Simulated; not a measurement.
# Hg2In3, r2SCAN: a self-consistent calculation at fixed positions

Program: an electronic-structure code (development build), plane waves with its own PAW datasets. The cell is a known structure type with other elements put in, at an estimated volume. It was generated, and needn't be a real material.

## Input

Lengths are in Å, energies in eV and positions fractional. Keys for the starting density, mixing and convergence are left out.

```yaml
crystal:
  lattice:
    - [2.052738, 3.555445, 0.0]
    - [-2.052738, 3.555445, 0.0]
    - [0.0, -2.370294, 9.478251]
  atoms:
    - { symbol: Hg, position: [0.40046, 0.40046, 0.20138] }
    - { symbol: Hg, position: [0.59954, 0.59954, 0.79862] }
    - { symbol: In, position: [0.0, 0.0, 0.0] }
    - { symbol: In, position: [0.7903, 0.7903, 0.3709] }
    - { symbol: In, position: [0.2097, 0.2097, 0.6291] }
kpoints:
  mp_grid: { grid: [5, 5, 2], shift: [0.0, 0.0, 0.5] }
magnetization:
  spin_polarized: false
scf:
  occupations: { method: gaussian, width: 0.0204 }
  lower_state_search: "off"
hamiltonian:
  pseudopotentials: { kind: paw }
  xc: r2scan
basis:
  ecutwfc: 500
```

## Result

- Free energy: -44490.9349 eV per cell, -8898.1870 eV per atom (its zero depends on the PAW datasets)
- Energy extrapolated to zero smearing: -44490.9347 eV per cell
- Valence electrons: 79
- k-points at the start of the run: 15
- Spin: not polarised

Electrons near each atom are the smooth valence density's integral over a sphere (radii in Å: Hg 1.40, In 1.40). The spheres may overlap, only waves up to 11 Å⁻¹ are summed, and the values aren't ionic charges.

| Atom | Electrons |
|---|---|
| Hg 1 | 18.66 |
| Hg 2 | 18.66 |
| In 3 | 11.35 |
| In 4 | 11.37 |
| In 5 | 11.37 |

Long-wave Fourier components of the smooth valence density, as its integral over the cell times exp(-iG·r), in electrons:

| h k l | d, Å | Re | Im |
|---|---|---|---|
| 0 0 1 | 9.478 | 6.82 | 0.00 |
| 0 0 2 | 4.739 | -17.6 | 0.00 |
| 0 1 0 | 3.528 | -10.0 | 0.00 |
| 1 1 -1 | 3.528 | -10.0 | 0.00 |
| 1 0 0 | 3.528 | -10.0 | 0.00 |
| 0 1 -1 | 3.449 | 2.44 | 0.00 |
| 1 1 0 | 3.449 | 2.43 | 0.00 |
| 1 0 -1 | 3.449 | 2.44 | 0.00 |
| 0 1 1 | 3.180 | -4.73 | 0.00 |
| 1 1 -2 | 3.180 | -4.74 | 0.00 |
| 1 0 1 | 3.180 | -4.73 | 0.00 |
| 0 0 3 | 3.159 | -0.83 | 0.00 |
| 0 1 -2 | 3.015 | 47.0 | 0.00 |
| 1 0 -2 | 3.015 | 47.0 | 0.00 |

This state isn't known to be the ground state.
